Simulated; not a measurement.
# C6Sn2, PBE: a self-consistent calculation at fixed positions

Program: an electronic-structure code (development build), plane waves with its own PAW datasets. The cell is a known structure type with other elements put in, then strained and with its atoms displaced. It was generated, and needn't be a real material.

## Input

Lengths are in Å, energies in eV and positions fractional. Keys for the starting density, mixing and convergence are left out.

```yaml
crystal:
  lattice:
    - [3.103862, 1.778111, 3.042759]
    - [-3.096581, 1.791944, 3.026685]
    - [0.015621, -3.53852, 3.015554]
  atoms:
    - { symbol: C, position: [0.794965, 0.247447, 0.791531] }
    - { symbol: C, position: [0.80148, 0.797056, 0.259573] }
    - { symbol: C, position: [0.252295, 0.788327, 0.79642] }
    - { symbol: C, position: [0.211774, 0.752263, 0.198909] }
    - { symbol: C, position: [0.737303, 0.198566, 0.198315] }
    - { symbol: C, position: [0.197524, 0.202161, 0.757524] }
    - { symbol: Sn, position: [0.261643, 0.259603, 0.265219] }
    - { symbol: Sn, position: [0.750453, 0.743891, 0.737256] }
kpoints:
  mp_grid: { grid: [4, 4, 4], shift: [0.5, 0.5, 0.5] }
magnetization:
  spin_polarized: false
scf:
  occupations: { method: fermi_dirac }
  lower_state_search: "off"
hamiltonian:
  pseudopotentials: { kind: paw }
  xc: pbe
basis:
  ecutwfc: 420
```

## Result

- Free energy: -13536.1478 eV per cell, -1692.0185 eV per atom (its zero depends on the PAW datasets)
- Energy extrapolated to zero smearing: -13536.0633 eV per cell
- Valence electrons: 52
- k-points at the start of the run: 32
- Spin: not polarised

Electrons near each atom are the smooth valence density's integral over a sphere (radii in Å: C 1.06, Sn 1.40). The spheres may overlap, only waves up to 11 Å⁻¹ are summed, and the values aren't ionic charges.

| Atom | Electrons |
|---|---|
| C 1 | 3.49 |
| C 2 | 3.50 |
| C 3 | 3.47 |
| C 4 | 3.48 |
| C 5 | 3.49 |
| C 6 | 3.47 |
| Sn 7 | 12.32 |
| Sn 8 | 12.32 |

Long-wave Fourier components of the smooth valence density, as its integral over the cell times exp(-iG·r), in electrons:

| h k l | d, Å | Re | Im |
|---|---|---|---|
| 1 0 0 | 4.625 | 2.50 | -0.01 |
| 0 1 0 | 4.620 | 2.55 | 0.09 |
| 0 0 1 | 4.579 | 1.69 | 0.10 |
| 1 0 1 | 3.469 | -12.5 | 0.77 |
| 1 1 0 | 3.468 | -12.2 | 1.14 |
| 0 1 1 | 3.448 | -12.2 | -0.04 |
| 1 -1 0 | 3.100 | 12.3 | -0.33 |
| 0 1 -1 | 3.086 | 12.3 | -0.08 |
| 1 0 -1 | 3.074 | 12.3 | -1.08 |
| 1 1 1 | 3.028 | 10.3 | -0.01 |
| 1 -1 1 | 2.575 | -3.38 | 0.03 |
| 1 -1 -1 | 2.559 | -3.22 | 0.08 |
| 1 1 -1 | 2.559 | -1.94 | -0.14 |
| 2 0 0 | 2.312 | -20.8 | 0.85 |

This state isn't known to be the ground state.
